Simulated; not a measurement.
# F4V2, PBE +U: a self-consistent calculation at fixed positions

Program: an electronic-structure code (development build), plane waves with its own PAW datasets. The cell matches entry 1536149 of the Crystallography Open Database, at 1.024 times its volume per atom.

## Input

Lengths are in Å, energies in eV and positions fractional. Keys for the starting density, mixing and convergence are left out.

```yaml
crystal:
  lattice:
    - [4.84139434, 0.0, 0.0]
    - [0.0, 4.84139434, 0.0]
    - [0.0, 0.0, 3.26086003]
  atoms:
    - { symbol: F, position: [0.305, 0.305, 0.0], spin: 0.0 }
    - { symbol: F, position: [0.195, 0.805, 0.5], spin: 0.0 }
    - { symbol: F, position: [0.695, 0.695, 0.0], spin: 0.0 }
    - { symbol: F, position: [0.805, 0.195, 0.5], spin: 0.0 }
    - { symbol: V, position: [0.0, 0.0, 0.0], spin: 2.0 }
    - { symbol: V, position: [0.5, 0.5, 0.5], spin: -2.0 }
kpoints:
  mp_grid: { grid: [4, 4, 6], shift: [0.5, 0.5, 0.0] }
magnetization:
  spin_polarized: true
scf:
  occupations: { method: fermi_dirac, width: 0.1031 }
hamiltonian:
  pseudopotentials: { kind: paw }
  xc: pbe
  hubbard:
    projectors: all-electron-ortho-atomic
    sites: [{ species: V, l: d, u_eff: 4.39 }]
basis:
  ecutwfc: 420
```

## Result

- Free energy: -9059.7690 eV per cell, -1509.9615 eV per atom (its zero depends on the PAW datasets)
- Energy extrapolated to zero smearing: -9059.7690 eV per cell
- Valence electrons: 54
- k-points at the start of the run: 24
- Spin: collinear
- Total spin moment of the cell: about 0.0 μB

Electrons near each atom are the smooth valence density's integral over a sphere (radii in Å: F 0.96, V 1.40). The spheres may overlap, only waves up to 11 Å⁻¹ are summed, and the values aren't ionic charges. The spin moments are the program's own, from other spheres that don't overlap.

| Atom | Electrons | Spin moment, μB |
|---|---|---|
| F 1 | 6.76 | 0.00 |
| F 2 | 6.76 | 0.00 |
| F 3 | 6.76 | 0.00 |
| F 4 | 6.76 | 0.00 |
| V 5 | 12.13 | 2.27 |
| V 6 | 12.13 | -2.27 |

Long-wave Fourier components of the smooth valence density, as its integral over the cell times exp(-iG·r), in electrons:

| h k l | d, Å | Re | Im |
|---|---|---|---|
| 1 1 0 | 3.423 | 20.7 | 0.00 |
| 1 -1 0 | 3.423 | 20.7 | 0.00 |
| 0 1 1 | 2.705 | 8.54 | 0.00 |
| 0 1 -1 | 2.705 | 8.54 | 0.00 |
| 1 0 1 | 2.705 | 8.54 | 0.00 |
| 1 0 -1 | 2.705 | 8.54 | 0.00 |
| 0 2 0 | 2.421 | -0.47 | 0.00 |
| 2 0 0 | 2.421 | -0.47 | 0.00 |
| 1 1 1 | 2.361 | -16.6 | 0.00 |
| 1 1 -1 | 2.361 | -16.6 | 0.00 |
| 1 -1 1 | 2.361 | 16.6 | 0.00 |
| 1 -1 -1 | 2.361 | 16.6 | 0.00 |
| 1 2 0 | 2.165 | 10.4 | 0.00 |
| 1 -2 0 | 2.165 | -10.4 | 0.00 |

This state isn't known to be the ground state.
